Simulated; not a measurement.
# Li2CaF9, a composed functional: a self-consistent calculation at fixed positions

Program: an electronic-structure code (development build), plane waves with its own PAW datasets. The cell is a crystal's, with a point defect. It was generated, and needn't be a real material.

## Input

Lengths are in Å, energies in eV and positions fractional. Keys for the starting density, mixing and convergence are left out.

```yaml
crystal:
  lattice:
    - [0.040151, 5.033777, 0.021118]
    - [5.147978, 0.040151, -0.022843]
    - [2.617607, 2.5152, -5.241001]
  atoms:
    - { symbol: Li, position: [0.510285, 0.508443, 0.991015] }
    - { symbol: Ca, position: [0.97873, 0.01153, 0.999893] }
    - { symbol: F, position: [0.560244, 0.701172, 0.181029] }
    - { symbol: F, position: [0.305198, 0.696942, 0.835683] }
    - { symbol: F, position: [0.262437, 0.146022, 0.170218] }
    - { symbol: F, position: [0.85214, 0.450367, 0.80516] }
    - { symbol: F, position: [0.0221, 0.601202, 0.362055] }
    - { symbol: F, position: [0.387743, 0.353104, 0.63257] }
    - { symbol: F, position: [0.615228, 0.983989, 0.412055] }
    - { symbol: F, position: [0.918857, 0.976181, 0.665108] }
    - { symbol: F, position: [0.256156, 0.716863, 0.527052] }
    - { symbol: Li, position: [0.78458, 0.231104, 0.478293] }
kpoints:
  mp_grid: { grid: [4, 4, 4], shift: [0.5, 0.0, 0.0] }
magnetization:
  spin_polarized: false
scf:
  occupations: { method: fermi_dirac }
  lower_state_search: "off"
hamiltonian:
  pseudopotentials: { kind: paw }
  xc: { exchange: r2scan, correlation: pbesol }
total_charge: -1
basis:
  ecutwfc: 500
```

## Result

- Free energy: -9529.9564 eV per cell, -794.1630 eV per atom (its zero depends on the PAW datasets)
- Energy extrapolated to zero smearing: -9529.7493 eV per cell
- Valence electrons: 80
- k-points at the start of the run: 32
- Spin: not polarised

Electrons near each atom are the smooth valence density's integral over a sphere (radii in Å: Li 1.40, Ca 1.40, F 0.96). The spheres may overlap, only waves up to 11 Å⁻¹ are summed, and the values aren't ionic charges.

| Atom | Electrons |
|---|---|
| Li 1 | 4.59 |
| Ca 2 | 8.49 |
| F 3 | 6.66 |
| F 4 | 6.64 |
| F 5 | 6.67 |
| F 6 | 6.67 |
| F 7 | 6.60 |
| F 8 | 6.59 |
| F 9 | 6.61 |
| F 10 | 6.68 |
| F 11 | 6.31 |
| Li 12 | 4.21 |

Long-wave Fourier components of the smooth valence density, as its integral over the cell times exp(-iG·r), in electrons:

| h k l | d, Å | Re | Im |
|---|---|---|---|
| 0 0 1 | 5.240 | -4.47 | 3.04 |
| 0 1 1 | 4.637 | 3.83 | -8.00 |
| 0 1 0 | 4.604 | 1.59 | 8.76 |
| 1 0 0 | 4.552 | 2.74 | -5.37 |
| 1 0 1 | 4.522 | 2.57 | 5.99 |
| 1 1 1 | 3.627 | -0.12 | 0.41 |
| 1 -1 0 | 3.571 | 1.92 | 6.57 |
| 1 1 2 | 2.983 | 10.8 | 4.19 |
| 1 1 0 | 2.982 | 8.71 | 2.90 |
| 1 -1 -1 | 2.968 | 13.9 | -0.75 |
| 1 -1 1 | 2.934 | 13.5 | -3.02 |
| 0 1 2 | 2.903 | -0.42 | -7.00 |
| 1 0 -1 | 2.881 | 1.52 | -5.73 |
| 0 1 -1 | 2.878 | -1.88 | 4.08 |

This state isn't known to be the ground state.
